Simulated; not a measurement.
# In2Sm2Ag4, r2SCAN: a self-consistent calculation at fixed positions

Program: an electronic-structure code (development build), plane waves with its own PAW datasets. The cell is strained, with displaced atoms. It was generated, and needn't be a real material.

## Input

Lengths are in Å, energies in eV and positions fractional. Keys for the starting density, mixing and convergence are left out.

```yaml
crystal:
  lattice:
    - [-3.511455, 0.016093, 3.576246]
    - [3.474526, 0.003721, 3.539317]
    - [-0.012372, 6.936795, 0.019814]
  atoms:
    - { symbol: In, position: [0.986536, 0.998287, 0.001377] }
    - { symbol: In, position: [0.50259, 0.504083, 0.491424] }
    - { symbol: Sm, position: [0.010098, 0.971764, 0.516757], spin: 5.0 }
    - { symbol: Sm, position: [0.49138, 0.531796, 0.999306], spin: -5.0 }
    - { symbol: Ag, position: [0.005407, 0.504014, 0.244621] }
    - { symbol: Ag, position: [0.504573, 0.005134, 0.75394] }
    - { symbol: Ag, position: [0.998329, 0.501747, 0.744168] }
    - { symbol: Ag, position: [0.503245, 0.003034, 0.2466] }
kpoints:
  mp_grid: { grid: [4, 4, 3], shift: [0.0, 0.0, 0.5] }
magnetization:
  spin_polarized: true
scf:
  occupations: { method: fermi_dirac }
hamiltonian:
  pseudopotentials: { kind: paw }
  xc: r2scan
basis:
  ecutwfc: 500
```

## Result

- Free energy: -58158.1952 eV per cell, -7269.7744 eV per atom (its zero depends on the PAW datasets)
- Energy extrapolated to zero smearing: -58158.0652 eV per cell
- Valence electrons: 134
- k-points at the start of the run: 26
- Spin: collinear
- Total spin moment of the cell: about 0.0 μB

Electrons near each atom are the smooth valence density's integral over a sphere (radii in Å: In 1.40, Sm 1.40, Ag 1.40). The spheres may overlap, only waves up to 11 Å⁻¹ are summed, and the values aren't ionic charges. The spin moments are the program's own, from other spheres that don't overlap.

| Atom | Electrons | Spin moment, μB |
|---|---|---|
| In 1 | 11.50 | 0.01 |
| In 2 | 11.49 | -0.01 |
| Sm 3 | 13.80 | 5.53 |
| Sm 4 | 13.80 | -5.54 |
| Ag 5 | 18.13 | 0.00 |
| Ag 6 | 18.16 | 0.00 |
| Ag 7 | 18.16 | 0.00 |
| Ag 8 | 18.14 | 0.00 |

Long-wave Fourier components of the smooth valence density, as its integral over the cell times exp(-iG·r), in electrons:

| h k l | d, Å | Re | Im |
|---|---|---|---|
| 0 0 1 | 6.937 | 0.85 | 0.80 |
| 1 0 0 | 5.011 | -0.05 | 0.00 |
| 0 1 0 | 4.959 | 0.05 | 4.79 |
| 1 0 1 | 4.074 | -4.62 | 2.29 |
| 1 0 -1 | 4.050 | -3.19 | -0.81 |
| 0 1 1 | 4.037 | -1.80 | 1.61 |
| 0 1 -1 | 4.031 | -2.21 | -1.41 |
| 1 1 0 | 3.558 | -19.1 | 2.41 |
| 1 -1 0 | 3.493 | -19.5 | 0.63 |
| 0 0 2 | 3.468 | -19.0 | -3.08 |
| 1 1 1 | 3.173 | -0.20 | -0.72 |
| 1 1 -1 | 3.158 | -0.95 | -1.71 |
| 1 -1 1 | 3.124 | 0.14 | 5.39 |
| 1 -1 -1 | 3.115 | -1.23 | 4.42 |

This state isn't known to be the ground state. An open f shell has many self-consistent states, and a run often ends in a higher one.
